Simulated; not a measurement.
# SZnC2Yb, PBE: a self-consistent calculation at fixed positions

Program: an electronic-structure code (development build), plane waves with its own PAW datasets. The cell is a crystal's, with a point defect. It was generated, and needn't be a real material.

## Input

Lengths are in Å, energies in eV and positions fractional. Keys for the starting density, mixing and convergence are left out.

```yaml
crystal:
  lattice:
    - [1.816705, 3.194249, -0.039938]
    - [-1.879892, 3.230731, 0.026208]
    - [-0.110556, -0.013249, 5.995251]
  atoms:
    - { symbol: S, position: [0.324563, 0.336291, 0.629695] }
    - { symbol: Zn, position: [0.658316, 0.670677, 0.374839] }
    - { symbol: C, position: [0.33536, 0.33243, 0.25236] }
    - { symbol: C, position: [0.664421, 0.674077, 0.740531] }
    - { symbol: Yb, position: [0.991834, 0.005674, 0.998573] }
kpoints:
  mp_grid: { grid: [6, 6, 3], shift: [0.0, 0.5, 0.5] }
magnetization:
  spin_polarized: false
scf:
  occupations: { method: fermi_dirac }
  lower_state_search: "off"
hamiltonian:
  pseudopotentials: { kind: paw }
  xc: pbe
basis:
  ecutwfc: 420
```

## Result

- Free energy: -18513.8148 eV per cell, -3702.7630 eV per atom (its zero depends on the PAW datasets)
- Energy extrapolated to zero smearing: -18513.7583 eV per cell
- Valence electrons: 50
- k-points at the start of the run: 54
- Spin: not polarised

Electrons near each atom are the smooth valence density's integral over a sphere (radii in Å: S 1.32, Zn 1.40, C 1.06, Yb 1.40). The spheres may overlap, only waves up to 11 Å⁻¹ are summed, and the values aren't ionic charges.

| Atom | Electrons |
|---|---|
| S 1 | 5.29 |
| Zn 2 | 11.55 |
| C 3 | 3.53 |
| C 4 | 3.49 |
| Yb 5 | 22.09 |

Long-wave Fourier components of the smooth valence density, as its integral over the cell times exp(-iG·r), in electrons:

| h k l | d, Å | Re | Im |
|---|---|---|---|
| 0 0 1 | 5.992 | 10.2 | -4.03 |
| 0 1 0 | 3.230 | 9.04 | 4.68 |
| 1 1 0 | 3.212 | 8.85 | -4.96 |
| 1 0 0 | 3.175 | 8.43 | 5.68 |
| 0 0 2 | 2.996 | 11.5 | 6.00 |
| 0 1 1 | 2.879 | 22.3 | -2.27 |
| 1 0 -1 | 2.846 | 17.2 | -5.27 |
| 1 1 -1 | 2.837 | 22.2 | 2.14 |
| 1 1 1 | 2.825 | 16.7 | 6.05 |
| 0 1 -1 | 2.809 | 16.7 | -6.52 |
| 1 0 1 | 2.768 | 22.0 | -0.20 |
| 0 1 2 | 2.230 | 7.64 | -2.75 |
| 1 0 -2 | 2.217 | 21.5 | 3.71 |
| 1 1 -2 | 2.196 | 7.62 | 2.39 |

This state isn't known to be the ground state.
